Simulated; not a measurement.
# Tm4Hg4, PBE +U: a self-consistent calculation at fixed positions

Program: an electronic-structure code (development build), plane waves with its own PAW datasets. The cell is strained, with displaced atoms. It was generated, and needn't be a real material.

## Input

Lengths are in Å, energies in eV and positions fractional. Keys for the starting density, mixing and convergence are left out.

```yaml
crystal:
  lattice:
    - [3.752518, -0.081428, -3.585922]
    - [-0.029201, 7.152497, 0.133654]
    - [3.647149, 0.052226, 3.480553]
  atoms:
    - { symbol: Tm, position: [0.00848, 0.243772, 0.487049], spin: 2.0 }
    - { symbol: Tm, position: [0.008973, 0.74144, 0.520471], spin: -2.0 }
    - { symbol: Tm, position: [0.515396, 0.261031, 0.002027], spin: 2.0 }
    - { symbol: Tm, position: [0.505228, 0.748581, 0.996394], spin: -2.0 }
    - { symbol: Hg, position: [0.007259, 0.003549, 0.004343] }
    - { symbol: Hg, position: [0.981716, 0.495573, 0.018541] }
    - { symbol: Hg, position: [0.495034, 0.997012, 0.493678] }
    - { symbol: Hg, position: [0.512011, 0.501919, 0.481812] }
kpoints:
  mp_grid: { grid: [4, 3, 4], shift: [0.0, 0.0, 0.0] }
magnetization:
  spin_polarized: true
scf:
  occupations: { method: methfessel_paxton, width: 0.0125 }
hamiltonian:
  pseudopotentials: { kind: paw }
  xc: pbe
  hubbard:
    projectors: all-electron-ortho-atomic
    sites: [{ species: Tm, l: f, u_eff: 4.03 }]
basis:
  ecutwfc: 420
```

## Result

- Free energy: -106901.8835 eV per cell, -13362.7354 eV per atom (its zero depends on the PAW datasets)
- Energy extrapolated to zero smearing: -106901.8835 eV per cell
- Valence electrons: 172
- k-points at the start of the run: 26
- Spin: collinear
- Total spin moment of the cell: about -0.1 μB

Electrons near each atom are the smooth valence density's integral over a sphere (radii in Å: Tm 1.40, Hg 1.40). The spheres may overlap, only waves up to 11 Å⁻¹ are summed, and the values aren't ionic charges. The spin moments are the program's own, from other spheres that don't overlap.

| Atom | Electrons | Spin moment, μB |
|---|---|---|
| Tm 1 | 20.98 | 1.07 |
| Tm 2 | 20.98 | -1.07 |
| Tm 3 | 20.99 | 1.07 |
| Tm 4 | 20.98 | -1.07 |
| Hg 5 | 18.75 | 0.00 |
| Hg 6 | 18.77 | 0.00 |
| Hg 7 | 18.75 | 0.00 |
| Hg 8 | 18.77 | 0.00 |

Long-wave Fourier components of the smooth valence density, as the integral over the cell of the density times exp(-iG·r), in electrons:

| h k l | d, Å | Re | Im |
|---|---|---|---|
| 0 1 0 | 7.149 | -1.96 | -0.32 |
| 1 0 0 | 5.183 | -0.03 | 2.31 |
| 0 0 1 | 5.035 | 0.23 | -3.86 |
| 1 -1 0 | 4.262 | -0.03 | -2.88 |
| 0 1 1 | 4.159 | -5.72 | 1.24 |
| 1 1 0 | 4.133 | 2.48 | -5.61 |
| 0 1 -1 | 4.075 | 3.36 | -3.42 |
| 1 0 1 | 3.699 | -11.9 | 5.37 |
| 0 2 0 | 3.574 | -12.1 | -0.78 |
| 1 0 -1 | 3.530 | -12.7 | 3.68 |
| 1 -1 1 | 3.295 | 3.40 | -0.73 |
| 1 1 1 | 3.275 | -0.45 | -0.95 |
| 1 -1 -1 | 3.213 | -1.85 | -0.43 |
| 1 1 -1 | 3.119 | 5.98 | -1.23 |

This state isn't known to be the ground state. An open f shell has many self-consistent states, and a run often ends in a higher one.
